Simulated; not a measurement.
# P2Cs2Ge2, r2SCAN: a self-consistent calculation at fixed positions

Program: an electronic-structure code (development build), plane waves with its own PAW datasets. The cell is a known structure type with other elements put in, at an estimated volume. It was generated, and needn't be a real material.

## Input

Lengths are in Å, energies in eV and positions fractional. Keys for the starting density, mixing and convergence are left out.

```yaml
crystal:
  lattice:
    - [4.401872, 0.0, 0.0]
    - [0.0, 4.401872, 0.0]
    - [0.0, 0.0, 8.985784]
  atoms:
    - { symbol: P, position: [0.0, 0.5, 0.15] }
    - { symbol: P, position: [0.5, 0.0, 0.85] }
    - { symbol: Cs, position: [0.0, 0.5, 0.655] }
    - { symbol: Cs, position: [0.5, 0.0, 0.345] }
    - { symbol: Ge, position: [0.0, 0.0, 0.0] }
    - { symbol: Ge, position: [0.5, 0.5, 0.0] }
kpoints:
  mp_grid: { grid: [4, 4, 2], shift: [0.5, 0.5, 0.5] }
magnetization:
  spin_polarized: false
scf:
  occupations: { method: fermi_dirac }
  lower_state_search: "off"
hamiltonian:
  pseudopotentials: { kind: paw }
  xc: r2scan
basis:
  ecutwfc: 500
```

## Result

- Free energy: -21495.9495 eV per cell, -3582.6582 eV per atom (its zero depends on the PAW datasets)
- Energy extrapolated to zero smearing: -21495.8802 eV per cell
- Valence electrons: 56
- k-points at the start of the run: 3
- Spin: not polarised

Electrons near each atom are the smooth valence density's integral over a sphere (radii in Å: P 1.39, Cs 1.40, Ge 1.40). The spheres may overlap, only waves up to 11 Å⁻¹ are summed, and the values aren't ionic charges.

| Atom | Electrons |
|---|---|
| P 1 | 4.44 |
| P 2 | 4.44 |
| Cs 3 | 6.70 |
| Cs 4 | 6.70 |
| Ge 5 | 12.90 |
| Ge 6 | 12.90 |

Long-wave Fourier components of the smooth valence density, as its integral over the cell times exp(-iG·r), in electrons:

| h k l | d, Å | Re | Im |
|---|---|---|---|
| 0 0 1 | 8.986 | 23.3 | 0.00 |
| 0 0 2 | 4.493 | 17.0 | 0.00 |
| 0 1 1 | 3.953 | 0.00 | -2.89 |
| 0 1 -1 | 3.953 | 0.00 | 2.89 |
| 1 0 1 | 3.953 | 0.00 | 2.89 |
| 1 0 -1 | 3.953 | 0.00 | -2.89 |
| 0 1 2 | 3.144 | 0.00 | 9.75 |
| 0 1 -2 | 3.144 | 0.00 | -9.75 |
| 1 0 2 | 3.144 | 0.00 | -9.75 |
| 1 0 -2 | 3.144 | 0.00 | 9.75 |
| 1 1 0 | 3.113 | 9.49 | 0.00 |
| 1 -1 0 | 3.113 | 9.49 | 0.00 |
| 0 0 3 | 2.995 | 21.7 | 0.00 |
| 1 1 1 | 2.941 | 20.4 | 0.00 |

This state isn't known to be the ground state.
